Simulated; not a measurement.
# In2ZnSb4, r2SCAN: a self-consistent calculation at fixed positions

Program: an electronic-structure code (development build), plane waves with its own PAW datasets. The cell is a known structure type with other elements put in, at an estimated volume. It was generated, and needn't be a real material.

## Input

Lengths are in Å, energies in eV and positions fractional. Keys for the starting density, mixing and convergence are left out.

```yaml
crystal:
  lattice:
    - [0.0, 5.834585, 0.0]
    - [5.834585, 0.0, 0.0]
    - [2.917292, 2.917292, -5.832679]
  atoms:
    - { symbol: In, position: [0.5, 0.5, 0.0] }
    - { symbol: In, position: [0.75, 0.25, 0.5] }
    - { symbol: Zn, position: [0.0, 0.0, 0.0] }
    - { symbol: Sb, position: [0.375, 0.375, 0.75] }
    - { symbol: Sb, position: [0.625, 0.125, 0.25] }
    - { symbol: Sb, position: [0.875, 0.875, 0.75] }
    - { symbol: Sb, position: [0.125, 0.625, 0.25] }
kpoints:
  mp_grid: { grid: [4, 4, 3], shift: [0.5, 0.5, 0.0] }
magnetization:
  spin_polarized: false
scf:
  occupations: { method: fermi_dirac, width: 0.0212 }
  lower_state_search: "off"
hamiltonian:
  pseudopotentials: { kind: paw }
  xc: r2scan
basis:
  ecutwfc: 500
```

## Result

- Free energy: -40541.6492 eV per cell, -5791.6642 eV per atom (its zero depends on the PAW datasets)
- Energy extrapolated to zero smearing: -40541.6460 eV per cell
- Valence electrons: 98
- k-points at the start of the run: 24
- Spin: not polarised

Electrons near each atom are the smooth valence density's integral over a sphere (radii in Å: In 1.40, Zn 1.40, Sb 1.40). The spheres may overlap, only waves up to 11 Å⁻¹ are summed, and the values aren't ionic charges.

| Atom | Electrons |
|---|---|
| In 1 | 12.00 |
| In 2 | 12.00 |
| Zn 3 | 11.58 |
| Sb 4 | 13.32 |
| Sb 5 | 13.31 |
| Sb 6 | 13.32 |
| Sb 7 | 13.32 |

Long-wave Fourier components of the smooth valence density, as its integral over the cell times exp(-iG·r), in electrons:

| h k l | d, Å | Re | Im |
|---|---|---|---|
| 0 0 1 | 5.833 | 10.7 | 0.00 |
| 0 1 0 | 5.218 | -0.06 | -10.5 |
| 1 0 0 | 5.218 | -0.05 | 10.5 |
| 0 1 1 | 5.218 | -0.05 | 10.5 |
| 1 0 1 | 5.218 | -0.07 | -10.5 |
| 1 -1 0 | 4.126 | 9.76 | 0.00 |
| 1 1 1 | 4.126 | 9.76 | 0.00 |
| 1 1 0 | 3.368 | 25.6 | 38.8 |
| 1 1 2 | 3.368 | 25.6 | -38.8 |
| 1 -1 1 | 3.368 | 25.6 | 38.8 |
| 1 -1 -1 | 3.368 | 25.6 | -38.8 |
| 0 1 2 | 3.236 | 0.73 | -8.03 |
| 1 0 2 | 3.236 | 0.73 | 8.03 |
| 0 1 -1 | 3.236 | 0.73 | 8.02 |

This state isn't known to be the ground state.
